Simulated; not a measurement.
# SI2, ωPBEh: a self-consistent calculation at fixed positions

Program: an electronic-structure code (development build), plane waves with its own PAW datasets. The cell is a known structure type with other elements put in, at an estimated volume. It was generated, and needn't be a real material.

## Input

Lengths are in Å, energies in eV and positions fractional. Keys for the starting density, mixing and convergence are left out.

```yaml
crystal:
  lattice:
    - [0.0, 3.964996, 3.964996]
    - [3.964996, 0.0, 3.964996]
    - [3.964996, 3.964996, 0.0]
  atoms:
    - { symbol: S, position: [0.0, 0.0, 0.0] }
    - { symbol: I, position: [0.25, 0.25, 0.25] }
    - { symbol: I, position: [0.75, 0.75, 0.75] }
kpoints:
  mp_grid: { grid: [2, 2, 2], shift: [0, 0, 0] }
magnetization:
  spin_polarized: false
scf:
  occupations: { method: fermi_dirac }
hamiltonian:
  pseudopotentials: { kind: paw }
  xc: wpbeh
basis:
  ecutwfc: 420
```

## Result

The hybrid ran on the mesh above. Its free energy and density were then corrected to a 4×4×4 mesh, by adding the change that a PBE run showed between the two meshes.

- Free energy: -15926.7636 eV per cell, -5308.9212 eV per atom (its zero depends on the PAW datasets)
- Valence electrons: 40
- k-points at the start of the run: 3
- Spin: not polarised

Electrons near each atom are the smooth valence density's integral over a sphere (radii in Å: S 1.32, I 1.40). The spheres may overlap, only waves up to 11 Å⁻¹ are summed, and the values aren't ionic charges.

| Atom | Electrons |
|---|---|
| S 1 | 4.69 |
| I 2 | 14.87 |
| I 3 | 14.87 |

Long-wave Fourier components of the smooth valence density, as its integral over the cell times exp(-iG·r), in electrons:

| h k l | d, Å | Re | Im |
|---|---|---|---|
| 0 1 0 | 4.578 | 4.09 | 0.00 |
| 1 0 0 | 4.578 | 4.09 | 0.00 |
| 1 1 1 | 4.578 | 4.09 | 0.00 |
| 0 0 1 | 4.578 | 4.09 | 0.00 |
| 0 1 1 | 3.965 | -20.9 | 0.00 |
| 1 0 1 | 3.965 | -20.9 | 0.00 |
| 1 1 0 | 3.965 | -20.9 | 0.00 |
| 1 1 2 | 2.804 | 21.0 | 0.00 |
| 1 2 1 | 2.804 | 21.0 | 0.00 |
| 1 -1 0 | 2.804 | 21.0 | 0.00 |
| 2 1 1 | 2.804 | 21.0 | 0.00 |
| 0 1 -1 | 2.804 | 21.0 | 0.00 |
| 1 0 -1 | 2.804 | 21.0 | 0.00 |
| 0 1 2 | 2.391 | 1.40 | 0.00 |

This state isn't known to be the ground state.
